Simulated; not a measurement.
# B, a composed functional: a self-consistent calculation at fixed positions

Program: an electronic-structure code (development build), plane waves with its own PAW datasets. The system is an isolated atom, molecule or cluster in a periodic box.

## Input

Lengths are in Å, energies in eV and positions fractional. Keys for the starting density, mixing and convergence are left out.

```yaml
crystal:
  lattice:
    - [9.039187, 0.0, 0.0]
    - [0.0, 9.643414, 0.0]
    - [0.0, 0.0, 8.292933]
  atoms:
    - { symbol: B, position: [0.114191, 0.142767, 0.152362] }
kpoints:
  mp_grid: { grid: [1, 1, 1], shift: [0.0, 0.0, 0.0] }
magnetization:
  spin_polarized: false
scf:
  occupations: { method: fermi_dirac, width: 0.114 }
  lower_state_search: "off"
hamiltonian:
  pseudopotentials: { kind: paw }
  xc: { exchange: r2scan, correlation: pbe }
basis:
  ecutwfc: 500
```

## Result

- Free energy: -149.7197 eV per cell, -149.7197 eV per atom (its zero depends on the PAW datasets)
- Energy extrapolated to zero smearing: -149.5660 eV per cell
- Valence electrons: 3
- k-points at the start of the run: 1
- Spin: not polarised

Electrons near each atom are the smooth valence density's integral over a sphere (radii in Å: B 1.15). The spheres may overlap, only waves up to 11 Å⁻¹ are summed, and the values aren't ionic charges.

| Atom | Electrons |
|---|---|
| B 1 | 1.86 |

Long-wave Fourier components of the smooth valence density, as its integral over the cell times exp(-iG·r), in electrons:

| h k l | d, Å | Re | Im |
|---|---|---|---|
| 0 1 0 | 9.643 | 1.69 | -2.11 |
| 1 0 0 | 9.039 | 2.01 | -1.75 |
| 0 0 1 | 8.293 | 1.51 | -2.14 |
| 1 1 0 | 6.595 | -0.10 | -2.41 |
| 1 -1 0 | 6.595 | 2.37 | 0.43 |
| 0 1 1 | 6.288 | -0.66 | -2.27 |
| 0 1 -1 | 6.288 | 2.36 | 0.14 |
| 1 0 1 | 6.111 | -0.24 | -2.33 |
| 1 0 -1 | 6.111 | 2.27 | 0.56 |
| 1 1 1 | 5.162 | -1.79 | -1.14 |
| 1 1 -1 | 5.162 | 1.68 | -1.30 |
| 1 -1 1 | 5.162 | 1.51 | -1.49 |
| 1 -1 -1 | 5.162 | 0.89 | 1.93 |
| 0 2 0 | 4.822 | -0.44 | -1.95 |

This state isn't known to be the ground state.
